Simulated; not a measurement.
# O8W2Na4, a composed functional: a self-consistent calculation at fixed positions

Program: an electronic-structure code (development build), plane waves with its own PAW datasets. The cell is a known structure type with other elements put in, at an estimated volume. It was generated, and needn't be a real material.

## Input

Lengths are in Å, energies in eV and positions fractional. Keys for the starting density, mixing and convergence are left out.

```yaml
crystal:
  lattice:
    - [0.0, 4.538762, 4.538762]
    - [4.538762, 0.0, 4.538762]
    - [4.538762, 4.538762, 0.0]
  atoms:
    - { symbol: O, position: [0.26271, 0.26271, 0.26271] }
    - { symbol: O, position: [0.28813, 0.73729, 0.73729] }
    - { symbol: O, position: [0.26271, 0.26271, 0.71187] }
    - { symbol: O, position: [0.73729, 0.28813, 0.73729] }
    - { symbol: O, position: [0.71187, 0.26271, 0.26271] }
    - { symbol: O, position: [0.73729, 0.73729, 0.73729] }
    - { symbol: O, position: [0.26271, 0.71187, 0.26271] }
    - { symbol: O, position: [0.73729, 0.73729, 0.28813] }
    - { symbol: W, position: [0.375, 0.375, 0.375] }
    - { symbol: W, position: [0.625, 0.625, 0.625] }
    - { symbol: Na, position: [0.0, 0.0, 0.0] }
    - { symbol: Na, position: [0.5, 0.0, 0.0] }
    - { symbol: Na, position: [0.0, 0.0, 0.5] }
    - { symbol: Na, position: [0.0, 0.5, 0.0] }
kpoints:
  mp_grid: { grid: [4, 4, 4], shift: [0.0, 0.0, 0.0] }
magnetization:
  spin_polarized: false
scf:
  occupations: { method: gaussian, width: 0.016 }
  lower_state_search: "off"
hamiltonian:
  pseudopotentials: { kind: paw }
  xc: { exchange: pbe, correlation: pbe }
basis:
  ecutwfc: 420
```

## Result

- Free energy: -31265.2159 eV per cell, -2233.2297 eV per atom (its zero depends on the PAW datasets)
- Energy extrapolated to zero smearing: -31265.2159 eV per cell
- Valence electrons: 112
- k-points at the start of the run: 8
- Spin: not polarised

Electrons near each atom are the smooth valence density's integral over a sphere (radii in Å: O 0.95, W 1.40, Na 1.40). The spheres may overlap, only waves up to 11 Å⁻¹ are summed, and the values aren't ionic charges.

| Atom | Electrons |
|---|---|
| O 1 | 5.79 |
| O 2 | 5.79 |
| O 3 | 5.79 |
| O 4 | 5.79 |
| O 5 | 5.79 |
| O 6 | 5.79 |
| O 7 | 5.79 |
| O 8 | 5.79 |
| W 9 | 14.28 |
| W 10 | 14.28 |
| Na 11 | 8.40 |
| Na 12 | 8.40 |
| Na 13 | 8.40 |
| Na 14 | 8.40 |

Long-wave Fourier components of the smooth valence density, as its integral over the cell times exp(-iG·r), in electrons:

| h k l | d, Å | Re | Im |
|---|---|---|---|
| 0 0 1 | 5.241 | -4.75 | 0.00 |
| 0 1 0 | 5.241 | -4.75 | 0.00 |
| 1 0 0 | 5.241 | -4.75 | 0.00 |
| 1 1 1 | 5.241 | 4.75 | 0.00 |
| 1 1 2 | 3.209 | -16.1 | 0.00 |
| 1 2 1 | 3.209 | -16.1 | 0.00 |
| 1 -1 0 | 3.209 | 16.1 | 0.00 |
| 2 1 1 | 3.209 | -16.1 | 0.00 |
| 0 1 -1 | 3.209 | 16.1 | 0.00 |
| 1 0 -1 | 3.209 | 16.1 | 0.00 |
| 0 1 2 | 2.737 | 23.5 | 0.00 |
| 0 2 1 | 2.737 | 23.5 | 0.00 |
| 1 0 2 | 2.737 | 23.5 | 0.00 |
| 1 2 2 | 2.737 | 23.5 | 0.00 |

This state isn't known to be the ground state.
